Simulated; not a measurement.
# As2Zn2VO8, a composed functional: a self-consistent calculation at fixed positions

Program: an electronic-structure code (development build), plane waves with its own PAW datasets. The cell is a known structure type with other elements put in, at an estimated volume. It was generated, and needn't be a real material.

## Input

Lengths are in Å, energies in eV and positions fractional. Keys for the starting density, mixing and convergence are left out.

```yaml
crystal:
  lattice:
    - [5.17830275, 0.0, 0.0]
    - [0.38717313, 6.797458, 0.0]
    - [-2.02844653, -1.74644632, 4.68289681]
  atoms:
    - { symbol: As, position: [0.8647, 0.2761, 0.138] }
    - { symbol: As, position: [0.1353, 0.7239, 0.862] }
    - { symbol: Zn, position: [0.2303, 0.1857, 0.7357] }
    - { symbol: Zn, position: [0.7697, 0.8143, 0.2643] }
    - { symbol: V, position: [0.5, 0.5, 0.5] }
    - { symbol: O, position: [0.6336, 0.1554, 0.7986] }
    - { symbol: O, position: [0.3664, 0.8446, 0.2014] }
    - { symbol: O, position: [0.1838, 0.3332, 0.129] }
    - { symbol: O, position: [0.8162, 0.6668, 0.871] }
    - { symbol: O, position: [0.733, 0.5045, 0.2921] }
    - { symbol: O, position: [0.267, 0.4955, 0.7079] }
    - { symbol: O, position: [0.9082, 0.1212, 0.3429] }
    - { symbol: O, position: [0.0918, 0.8788, 0.6571] }
kpoints:
  mp_grid: { grid: [4, 3, 4], shift: [0.5, 0.0, 0.5] }
magnetization:
  spin_polarized: false
scf:
  occupations: { method: cold, width: 0.0292 }
  lower_state_search: "off"
hamiltonian:
  pseudopotentials: { kind: paw }
  xc: { exchange: r2scan, correlation: pbesol }
basis:
  ecutwfc: 500
```

## Result

- Free energy: -23879.5280 eV per cell, -1836.8868 eV per atom (its zero depends on the PAW datasets)
- Energy extrapolated to zero smearing: -23879.5283 eV per cell
- Valence electrons: 115
- k-points at the start of the run: 24
- Spin: not polarised

Electrons near each atom are the smooth valence density's integral over a sphere (radii in Å: As 1.40, Zn 1.40, V 1.40, O 0.95). The spheres may overlap, only waves up to 11 Å⁻¹ are summed, and the values aren't ionic charges.

| Atom | Electrons |
|---|---|
| As 1 | 16.33 |
| As 2 | 16.33 |
| Zn 3 | 11.35 |
| Zn 4 | 11.35 |
| V 5 | 12.42 |
| O 6 | 5.78 |
| O 7 | 5.78 |
| O 8 | 5.82 |
| O 9 | 5.82 |
| O 10 | 5.86 |
| O 11 | 5.86 |
| O 12 | 5.81 |
| O 13 | 5.81 |

Long-wave Fourier components of the smooth valence density, as its integral over the cell times exp(-iG·r), in electrons:

| h k l | d, Å | Re | Im |
|---|---|---|---|
| 0 1 0 | 6.369 | -9.59 | 0.00 |
| 1 0 0 | 4.781 | 13.0 | 0.00 |
| 0 0 1 | 4.683 | 5.24 | 0.00 |
| 0 1 -1 | 4.622 | 7.68 | 0.00 |
| 1 0 -1 | 4.250 | -16.9 | 0.00 |
| 1 1 -1 | 4.013 | 13.0 | 0.00 |
| 1 -1 0 | 3.987 | 8.11 | 0.00 |
| 1 1 0 | 3.679 | 10.5 | 0.00 |
| 0 2 -1 | 3.205 | -50.0 | 0.00 |
| 1 -1 -1 | 3.195 | -39.8 | 0.00 |
| 0 2 0 | 3.184 | -20.9 | 0.00 |
| 1 2 -1 | 2.910 | 14.2 | 0.00 |
| 1 -1 1 | 2.898 | -3.13 | 0.00 |
| 1 0 1 | 2.848 | 40.0 | 0.00 |

This state isn't known to be the ground state.
